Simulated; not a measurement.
# HoCo2B2, r2SCAN: a self-consistent calculation at fixed positions

Program: an electronic-structure code (development build), plane waves with its own PAW datasets. The cell is a known structure type with other elements put in, at an estimated volume. It was generated, and needn't be a real material.

## Input

Lengths are in Å, energies in eV and positions fractional. Keys for the starting density, mixing and convergence are left out.

```yaml
crystal:
  lattice:
    - [0.0, 3.52729299, 0.0]
    - [3.52729299, 0.0, 0.0]
    - [1.76364649, 1.76364649, -4.629511]
  atoms:
    - { symbol: Ho, position: [0.0, 0.0, 0.0] }
    - { symbol: Co, position: [0.75, 0.25, 0.5] }
    - { symbol: Co, position: [0.25, 0.75, 0.5] }
    - { symbol: B, position: [0.375, 0.375, 0.25] }
    - { symbol: B, position: [0.625, 0.625, 0.75] }
kpoints:
  mp_grid: { grid: [6, 6, 4], shift: [0.5, 0.5, 0.0] }
magnetization:
  spin_polarized: false
scf:
  occupations: { method: methfessel_paxton, width: 0.0185 }
hamiltonian:
  pseudopotentials: { kind: paw }
  xc: r2scan
basis:
  ecutwfc: 500
```

## Result

- Free energy: -21905.7774 eV per cell, -4381.1555 eV per atom (its zero depends on the PAW datasets)
- Energy extrapolated to zero smearing: -21905.7773 eV per cell
- Valence electrons: 61
- k-points at the start of the run: 72 (the crystal's symmetry wasn't imposed)
- Spin: not polarised

Electrons near each atom are the smooth valence density's integral over a sphere (radii in Å: Ho 1.40, Co 1.39, B 1.15). The spheres may overlap, only waves up to 11 Å⁻¹ are summed, and the values aren't ionic charges.

| Atom | Electrons |
|---|---|
| Ho 1 | 18.96 |
| Co 2 | 17.29 |
| Co 3 | 17.29 |
| B 4 | 2.86 |
| B 5 | 2.86 |

Long-wave Fourier components of the smooth valence density, as its integral over the cell times exp(-iG·r), in electrons:

| h k l | d, Å | Re | Im |
|---|---|---|---|
| 0 0 1 | 4.630 | -12.8 | 0.00 |
| 0 1 0 | 3.296 | 12.2 | 0.00 |
| 1 0 0 | 3.296 | 12.2 | 0.00 |
| 0 1 1 | 3.296 | 12.2 | 0.00 |
| 1 0 1 | 3.296 | 12.2 | 0.00 |
| 1 1 1 | 2.494 | -9.00 | 0.00 |
| 1 -1 0 | 2.494 | -9.00 | 0.00 |
| 0 1 -1 | 2.323 | 12.1 | 0.00 |
| 1 0 -1 | 2.323 | 12.1 | 0.00 |
| 0 1 2 | 2.323 | 12.1 | 0.00 |
| 1 0 2 | 2.323 | 12.1 | 0.00 |
| 0 0 2 | 2.315 | 30.6 | 0.00 |
| 1 1 0 | 2.196 | 31.0 | 0.00 |
| 1 -1 1 | 2.196 | 31.0 | 0.00 |

This state isn't known to be the ground state.
